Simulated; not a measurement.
# EuAu3B, a composed functional +U: a self-consistent calculation at fixed positions

Program: an electronic-structure code (development build), plane waves with its own PAW datasets. The cell is a known structure type with other elements put in, at an estimated volume. It was generated, and needn't be a real material.

## Input

Lengths are in Å, energies in eV and positions fractional. Keys for the starting density, mixing and convergence are left out.

```yaml
crystal:
  lattice:
    - [4.411233, 0.0, 0.0]
    - [0.0, 4.411233, 0.0]
    - [0.0, 0.0, 4.411233]
  atoms:
    - { symbol: Eu, position: [0.0, 0.0, 0.0] }
    - { symbol: Au, position: [0.0, 0.5, 0.5] }
    - { symbol: Au, position: [0.5, 0.0, 0.5] }
    - { symbol: Au, position: [0.5, 0.5, 0.0] }
    - { symbol: B, position: [0.5, 0.5, 0.5] }
kpoints:
  mp_grid: { grid: [4, 4, 4], shift: [0.0, 0.0, 0.0] }
magnetization:
  spin_polarized: false
scf:
  occupations: { method: fermi_dirac }
hamiltonian:
  pseudopotentials: { kind: paw }
  xc: { exchange: { rpw86: 0.31, rpbe: 0.69 }, correlation: pbesol }
  hubbard:
    projectors: all-electron-ortho-atomic
    sites: [{ species: Eu, l: f, u_eff: 3.8 }]
basis:
  ecutwfc: 420
```

## Result

- Free energy: -48555.1316 eV per cell, -9711.0263 eV per atom (its zero depends on the PAW datasets)
- Energy extrapolated to zero smearing: -48555.0387 eV per cell
- Valence electrons: 77
- k-points at the start of the run: 36 (the crystal's symmetry wasn't imposed)
- Spin: not polarised

Electrons near each atom are the smooth valence density's integral over a sphere (radii in Å: Eu 1.40, Au 1.40, B 1.15). The spheres may overlap, only waves up to 11 Å⁻¹ are summed, and the values aren't ionic charges.

| Atom | Electrons |
|---|---|
| Eu 1 | 14.79 |
| Au 2 | 18.07 |
| Au 3 | 18.07 |
| Au 4 | 18.07 |
| B 5 | 3.12 |

Eigenvalues of the Hubbard occupation matrices (for one spin):

- Eu 1 4f: 0.00 0.01 0.01 0.28 1.00 1.00 1.00

Long-wave Fourier components of the smooth valence density, as its integral over the cell times exp(-iG·r), in electrons:

| h k l | d, Å | Re | Im |
|---|---|---|---|
| 0 0 1 | 4.411 | -4.56 | 0.00 |
| 0 1 0 | 4.411 | -4.56 | 0.00 |
| 1 0 0 | 4.411 | -4.56 | 0.00 |
| 0 1 1 | 3.119 | -0.74 | 0.00 |
| 0 1 -1 | 3.119 | -0.74 | 0.00 |
| 1 0 1 | 3.119 | -0.74 | 0.00 |
| 1 0 -1 | 3.119 | -0.74 | 0.00 |
| 1 1 0 | 3.119 | -0.74 | 0.00 |
| 1 -1 0 | 3.119 | -0.74 | 0.00 |
| 1 1 1 | 2.547 | 36.9 | 0.00 |
| 1 1 -1 | 2.547 | 36.9 | 0.00 |
| 1 -1 1 | 2.547 | 36.9 | 0.00 |
| 1 -1 -1 | 2.547 | 36.9 | 0.00 |
| 0 0 2 | 2.206 | 32.1 | 0.00 |

This state isn't known to be the ground state.
